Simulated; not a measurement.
# Bi2O4ClGd, PBE +U: a self-consistent calculation at fixed positions

Program: an electronic-structure code (development build), plane waves with its own PAW datasets. The cell is strained, with displaced atoms. It was generated, and needn't be a real material.

## Input

Lengths are in Å, energies in eV and positions fractional. Keys for the starting density, mixing and convergence are left out.

```yaml
crystal:
  lattice:
    - [3.955945, 0.016901, -0.03265]
    - [0.016901, 3.868915, -0.057308]
    - [-0.07516, -0.131922, 8.845743]
  atoms:
    - { symbol: Bi, position: [0.506401, 0.511988, 0.724388] }
    - { symbol: Bi, position: [0.536014, 0.483802, 0.289876] }
    - { symbol: O, position: [0.598494, 0.924879, 0.862924] }
    - { symbol: O, position: [0.07346, 0.458528, 0.848906] }
    - { symbol: O, position: [0.539038, 0.924509, 0.146291] }
    - { symbol: O, position: [0.985878, 0.505748, 0.179978] }
    - { symbol: Cl, position: [0.967023, 0.979476, 0.483631] }
    - { symbol: Gd, position: [0.002637, 0.97999, 0.997313] }
kpoints:
  mp_grid: { grid: [5, 5, 2], shift: [0.0, 0.0, 0.0] }
magnetization:
  spin_polarized: true
scf:
  occupations: { method: gaussian, width: 0.0195 }
hamiltonian:
  pseudopotentials: { kind: paw }
  xc: pbe
  hubbard:
    projectors: all-electron-ortho-atomic
    sites: [{ species: Gd, l: f, u_eff: 4.45 }]
basis:
  ecutwfc: 420
```

## Result

- Free energy: -37478.4454 eV per cell, -4684.8057 eV per atom (its zero depends on the PAW datasets)
- Energy extrapolated to zero smearing: -37478.4454 eV per cell
- Valence electrons: 79
- k-points at the start of the run: 26
- Spin: collinear
- Total spin moment of the cell: about 7.0 μB

Electrons near each atom are the smooth valence density's integral over a sphere (radii in Å: Bi 1.40, O 0.95, Cl 1.28, Gd 1.40). The spheres may overlap, only waves up to 11 Å⁻¹ are summed, and the values aren't ionic charges. The spin moments are the program's own, from other spheres that don't overlap.

| Atom | Electrons | Spin moment, μB |
|---|---|---|
| Bi 1 | 12.85 | 0.00 |
| Bi 2 | 12.81 | 0.00 |
| O 3 | 5.82 | -0.01 |
| O 4 | 5.72 | -0.01 |
| O 5 | 5.68 | -0.01 |
| O 6 | 5.71 | -0.01 |
| Cl 7 | 6.19 | 0.00 |
| Gd 8 | 15.97 | 6.66 |

Eigenvalues of the Hubbard occupation matrices (spin up; spin down):

- Gd 8 4f: 1.00 1.00 1.00 1.00 1.00 1.00 1.00; 0.00 0.01 0.01 0.01 0.01 0.01 0.03

Long-wave Fourier components of the smooth valence density, as its integral over the cell times exp(-iG·r), in electrons:

| h k l | d, Å | Re | Im |
|---|---|---|---|
| 0 0 1 | 8.842 | 17.8 | -0.99 |
| 0 0 2 | 4.421 | -8.25 | 4.28 |
| 1 0 0 | 3.955 | -1.54 | 5.79 |
| 0 1 0 | 3.868 | -3.24 | 5.42 |
| 1 0 -1 | 3.633 | 8.06 | 0.49 |
| 1 0 1 | 3.588 | 13.3 | -0.91 |
| 0 1 -1 | 3.583 | 12.3 | 3.32 |
| 0 1 1 | 3.506 | 11.7 | 3.32 |
| 1 0 -2 | 2.972 | 25.3 | -2.39 |
| 0 1 -2 | 2.955 | 28.6 | 2.15 |
| 0 0 3 | 2.947 | -0.72 | 1.37 |
| 1 0 2 | 2.924 | 24.6 | -0.83 |
| 0 1 2 | 2.869 | 30.8 | 0.55 |
| 1 1 0 | 2.777 | 9.96 | 0.72 |

This state isn't known to be the ground state.
